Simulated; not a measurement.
# Ag2Se4Al2, PBEsol: a self-consistent calculation at fixed positions

Program: an electronic-structure code (development build), plane waves with its own PAW datasets. The cell is strained, with displaced atoms. It was generated, and needn't be a real material. It carries a charge of -2 e.

## Input

Lengths are in Å, energies in eV and positions fractional. Keys for the starting density, mixing and convergence are left out.

```yaml
crystal:
  lattice:
    - [-0.109956, 5.843873, 0.070544]
    - [5.984277, -0.109956, 0.120215]
    - [2.828673, 2.803297, -5.321555]
  atoms:
    - { symbol: Ag, position: [0.015968, 0.023342, 0.003264] }
    - { symbol: Ag, position: [0.722333, 0.237247, 0.531042] }
    - { symbol: Se, position: [0.369545, 0.397332, 0.750204] }
    - { symbol: Se, position: [0.618211, 0.141246, 0.226032] }
    - { symbol: Se, position: [0.88841, 0.831598, 0.759436] }
    - { symbol: Se, position: [0.131482, 0.651335, 0.246432] }
    - { symbol: Al, position: [0.523559, 0.529451, 0.982086] }
    - { symbol: Al, position: [0.217275, 0.713643, 0.528185] }
kpoints:
  mp_grid: { grid: [4, 4, 4], shift: [0.0, 0.5, 0.5] }
magnetization:
  spin_polarized: false
scf:
  occupations: { method: fermi_dirac }
  lower_state_search: "off"
hamiltonian:
  pseudopotentials: { kind: paw }
  xc: pbesol
total_charge: -2
basis:
  ecutwfc: 420
```

## Result

- Free energy: -37774.0197 eV per cell, -4721.7525 eV per atom (its zero depends on the PAW datasets)
- Energy extrapolated to zero smearing: -37773.9488 eV per cell
- Valence electrons: 110
- k-points at the start of the run: 32
- Spin: not polarised

Electrons near each atom are the smooth valence density's integral over a sphere (radii in Å: Ag 1.40, Se 1.40, Al 1.40). The spheres may overlap, only waves up to 11 Å⁻¹ are summed, and the values aren't ionic charges.

| Atom | Electrons |
|---|---|
| Ag 1 | 18.37 |
| Ag 2 | 18.20 |
| Se 3 | 15.42 |
| Se 4 | 15.23 |
| Se 5 | 15.39 |
| Se 6 | 15.31 |
| Al 7 | 2.42 |
| Al 8 | 2.53 |

Long-wave Fourier components of the smooth valence density, as the integral over the cell of the density times exp(-iG·r), in electrons:

| h k l | d, Å | Re | Im |
|---|---|---|---|
| 0 0 1 | 5.412 | 3.57 | 3.50 |
| 0 1 0 | 5.325 | 11.9 | -12.5 |
| 1 0 0 | 5.194 | 12.4 | 11.1 |
| 0 1 1 | 5.145 | 14.8 | 6.41 |
| 1 0 1 | 5.087 | 13.7 | -13.0 |
| 1 -1 0 | 4.258 | -0.82 | -6.46 |
| 1 1 1 | 4.100 | -0.53 | -6.91 |
| 1 -1 1 | 3.365 | 26.2 | 43.8 |
| 1 1 0 | 3.342 | 29.7 | 46.1 |
| 1 -1 -1 | 3.329 | 27.6 | -40.8 |
| 1 1 2 | 3.199 | 27.4 | -50.4 |
| 0 1 -1 | 3.146 | 12.8 | 14.0 |
| 1 0 -1 | 3.104 | 16.1 | -12.6 |
| 1 0 2 | 3.036 | 15.2 | 15.2 |

This state isn't known to be the ground state.
